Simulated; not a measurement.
# Nb3RhCr4N4, r2SCAN: a self-consistent calculation at fixed positions

Program: an electronic-structure code (development build), plane waves with its own PAW datasets. The cell is a crystal's, with a point defect. It was generated, and needn't be a real material.

## Input

Lengths are in Å, energies in eV and positions fractional. Keys for the starting density, mixing and convergence are left out.

```yaml
crystal:
  lattice:
    - [4.20831, 0.024463, -0.135072]
    - [0.024463, 4.235246, 0.085192]
    - [-0.232111, 0.146395, 7.203029]
  atoms:
    - { symbol: Nb, position: [0.002678, 0.517317, 0.675036] }
    - { symbol: Rh, position: [0.496686, 0.999485, 0.673894] }
    - { symbol: Nb, position: [0.008632, 0.015019, 0.325855] }
    - { symbol: Nb, position: [0.501348, 0.489194, 0.326096] }
    - { symbol: Cr, position: [0.002638, 0.999734, 0.922987] }
    - { symbol: Cr, position: [0.490691, 0.496578, 0.91355] }
    - { symbol: Cr, position: [0.997472, 0.500169, 0.096847] }
    - { symbol: Cr, position: [0.495992, 0.999475, 0.095848] }
    - { symbol: "N", position: [0.004392, 0.004867, 0.618053] }
    - { symbol: "N", position: [0.501959, 0.502893, 0.631463] }
    - { symbol: "N", position: [0.989906, 0.500712, 0.370682] }
    - { symbol: "N", position: [0.502921, 0.007307, 0.374015] }
kpoints:
  mp_grid: { grid: [4, 4, 3], shift: [0.5, 0.5, 0.0] }
magnetization:
  spin_polarized: false
scf:
  occupations: { method: fermi_dirac }
  lower_state_search: "off"
hamiltonian:
  pseudopotentials: { kind: paw }
  xc: r2scan
basis:
  ecutwfc: 500
```

## Result

- Free energy: -35181.2583 eV per cell, -2931.7715 eV per atom (its zero depends on the PAW datasets)
- Energy extrapolated to zero smearing: -35181.1545 eV per cell
- Valence electrons: 132
- k-points at the start of the run: 24
- Spin: not polarised

Electrons near each atom are the smooth valence density's integral over a sphere (radii in Å: Nb 1.40, Rh 1.40, Cr 1.40, N 1.02). The spheres may overlap, only waves up to 11 Å⁻¹ are summed, and the values aren't ionic charges.

| Atom | Electrons |
|---|---|
| Nb 1 | 11.79 |
| Rh 2 | 16.69 |
| Nb 3 | 11.99 |
| Nb 4 | 11.95 |
| Cr 5 | 13.81 |
| Cr 6 | 13.91 |
| Cr 7 | 14.14 |
| Cr 8 | 14.09 |
| N 9 | 5.10 |
| N 10 | 5.12 |
| N 11 | 5.25 |
| N 12 | 5.21 |

Long-wave Fourier components of the smooth valence density, as its integral over the cell times exp(-iG·r), in electrons:

| h k l | d, Å | Re | Im |
|---|---|---|---|
| 0 0 1 | 7.187 | 8.05 | 1.53 |
| 0 1 0 | 4.232 | 4.18 | -0.86 |
| 1 0 0 | 4.202 | -4.15 | -1.54 |
| 1 0 -1 | 3.734 | 1.46 | 3.91 |
| 0 1 1 | 3.714 | -3.93 | 3.21 |
| 0 0 2 | 3.594 | -3.02 | -5.04 |
| 0 1 -1 | 3.583 | 0.07 | -2.80 |
| 1 0 1 | 3.529 | 2.70 | -5.07 |
| 1 1 0 | 3.002 | -4.03 | -0.08 |
| 1 -1 0 | 2.962 | -3.95 | -1.49 |
| 1 0 -2 | 2.822 | 3.24 | -2.63 |
| 1 -1 -1 | 2.813 | 2.54 | -1.87 |
| 0 1 2 | 2.796 | 1.23 | -3.68 |
| 1 1 -1 | 2.787 | 3.78 | -2.11 |

This state isn't known to be the ground state.
